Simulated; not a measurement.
# Yb2Er2In4, r2SCAN: a self-consistent calculation at fixed positions

Program: an electronic-structure code (development build), plane waves with its own PAW datasets. The cell is a known structure type with other elements put in, at an estimated volume. It was generated, and needn't be a real material.

## Input

Lengths are in Å, energies in eV and positions fractional. Keys for the starting density, mixing and convergence are left out.

```yaml
crystal:
  lattice:
    - [4.775771, 0.0, 0.0]
    - [2.387886, -5.844711, 0.0]
    - [0.0, 0.0, -8.066399]
  atoms:
    - { symbol: Yb, position: [0.4359, 0.1282, 0.75] }
    - { symbol: Yb, position: [0.5641, 0.8718, 0.25] }
    - { symbol: Er, position: [0.7144, 0.5712, 0.75] }
    - { symbol: Er, position: [0.2856, 0.4288, 0.25] }
    - { symbol: In, position: [0.151, 0.698, 0.946] }
    - { symbol: In, position: [0.849, 0.302, 0.446] }
    - { symbol: In, position: [0.849, 0.302, 0.054] }
    - { symbol: In, position: [0.151, 0.698, 0.554] }
kpoints:
  mp_grid: { grid: [4, 3, 3], shift: [0.5, 0.5, 0.0] }
magnetization:
  spin_polarized: false
scf:
  occupations: { method: fermi_dirac }
  lower_state_search: standard
hamiltonian:
  pseudopotentials: { kind: paw }
  xc: r2scan
basis:
  ecutwfc: 500
```

## Result

- Free energy: -74254.0182 eV per cell, -9281.7523 eV per atom (its zero depends on the PAW datasets)
- Energy extrapolated to zero smearing: -74253.5398 eV per cell
- Valence electrons: 144
- k-points at the start of the run: 18 (the crystal's symmetry wasn't imposed)
- Spin: not polarised

Electrons near each atom are the smooth valence density's integral over a sphere (radii in Å: Yb 1.40, Er 1.40, In 1.40). The spheres may overlap, only waves up to 11 Å⁻¹ are summed, and the values aren't ionic charges.

| Atom | Electrons |
|---|---|
| Yb 1 | 21.93 |
| Yb 2 | 21.93 |
| Er 3 | 20.17 |
| Er 4 | 20.17 |
| In 5 | 11.56 |
| In 6 | 11.56 |
| In 7 | 11.56 |
| In 8 | 11.56 |

Long-wave Fourier components of the smooth valence density, as its integral over the cell times exp(-iG·r), in electrons:

| h k l | d, Å | Re | Im |
|---|---|---|---|
| 0 1 0 | 5.845 | -19.6 | 0.00 |
| 0 1 1 | 4.733 | 0.35 | 0.00 |
| 0 1 -1 | 4.733 | -0.35 | 0.00 |
| 1 1 0 | 4.421 | -20.8 | 0.00 |
| 1 0 0 | 4.421 | -20.8 | 0.00 |
| 0 0 2 | 4.033 | -42.4 | 0.00 |
| 1 1 1 | 3.877 | 8.04 | 0.00 |
| 1 1 -1 | 3.877 | -8.04 | 0.00 |
| 1 0 1 | 3.877 | -8.03 | 0.00 |
| 1 0 -1 | 3.877 | 8.03 | 0.00 |
| 0 1 2 | 3.320 | -4.45 | 0.00 |
| 0 1 -2 | 3.320 | -4.45 | 0.00 |
| 1 2 0 | 3.019 | -22.6 | 0.00 |
| 1 -1 0 | 3.019 | -22.6 | 0.00 |

This state isn't known to be the ground state.
